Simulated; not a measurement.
# Ru4B4Ce2, PBE: a self-consistent calculation at fixed positions

Program: an electronic-structure code (development build), plane waves with its own PAW datasets. The cell is a known structure type with other elements put in, at an estimated volume. It was generated, and needn't be a real material.

## Input

Lengths are in Å, energies in eV and positions fractional. Keys for the starting density, mixing and convergence are left out.

```yaml
crystal:
  lattice:
    - [0.0, 4.681767, 3.004537]
    - [0.0, -4.681767, 3.004537]
    - [5.313723, 0.0, -3.004537]
  atoms:
    - { symbol: Ru, position: [0.74566, 0.49566, 0.99132] }
    - { symbol: Ru, position: [0.00434, 0.75434, 0.50868] }
    - { symbol: Ru, position: [0.25434, 0.50434, 0.00868] }
    - { symbol: Ru, position: [0.99566, 0.24566, 0.49132] }
    - { symbol: B, position: [0.697, 0.803, 0.25] }
    - { symbol: B, position: [0.053, 0.447, 0.25] }
    - { symbol: B, position: [0.303, 0.197, 0.75] }
    - { symbol: B, position: [0.947, 0.553, 0.75] }
    - { symbol: Ce, position: [0.375, 0.125, 0.25] }
    - { symbol: Ce, position: [0.625, 0.875, 0.75] }
kpoints:
  mp_grid: { grid: [4, 4, 4], shift: [0.0, 0.0, 0.5] }
magnetization:
  spin_polarized: false
scf:
  occupations: { method: fermi_dirac }
  lower_state_search: "off"
hamiltonian:
  pseudopotentials: { kind: paw }
  xc: pbe
basis:
  ecutwfc: 420
```

## Result

- Free energy: -37294.5763 eV per cell, -3729.4576 eV per atom (its zero depends on the PAW datasets)
- Energy extrapolated to zero smearing: -37294.3904 eV per cell
- Valence electrons: 100
- k-points at the start of the run: 15
- Spin: not polarised

Electrons near each atom are the smooth valence density's integral over a sphere (radii in Å: Ru 1.40, B 1.15, Ce 1.40). The spheres may overlap, only waves up to 11 Å⁻¹ are summed, and the values aren't ionic charges.

| Atom | Electrons |
|---|---|
| Ru 1 | 15.61 |
| Ru 2 | 15.61 |
| Ru 3 | 15.61 |
| Ru 4 | 15.61 |
| B 5 | 3.09 |
| B 6 | 3.09 |
| B 7 | 3.09 |
| B 8 | 3.09 |
| Ce 9 | 9.30 |
| Ce 10 | 9.30 |

Long-wave Fourier components of the smooth valence density, as its integral over the cell times exp(-iG·r), in electrons:

| h k l | d, Å | Re | Im |
|---|---|---|---|
| 0 1 0 | 4.567 | -16.7 | 0.00 |
| 0 1 -1 | 4.567 | -16.7 | 0.00 |
| 1 0 0 | 4.567 | 16.7 | 0.00 |
| 1 0 -1 | 4.567 | -16.7 | 0.00 |
| 1 -1 1 | 3.513 | -4.72 | 0.00 |
| 1 -1 -1 | 3.513 | 4.72 | 0.00 |
| 0 1 1 | 2.901 | -24.7 | 0.00 |
| 0 1 -2 | 2.901 | -24.7 | 0.00 |
| 1 0 1 | 2.901 | -24.7 | 0.00 |
| 1 0 -2 | 2.901 | 24.7 | 0.00 |
| 1 -2 0 | 2.680 | -8.44 | 0.00 |
| 1 -2 1 | 2.680 | 8.44 | 0.00 |
| 2 -1 0 | 2.680 | 8.44 | 0.00 |
| 2 -1 -1 | 2.680 | 8.44 | 0.00 |

This state isn't known to be the ground state.
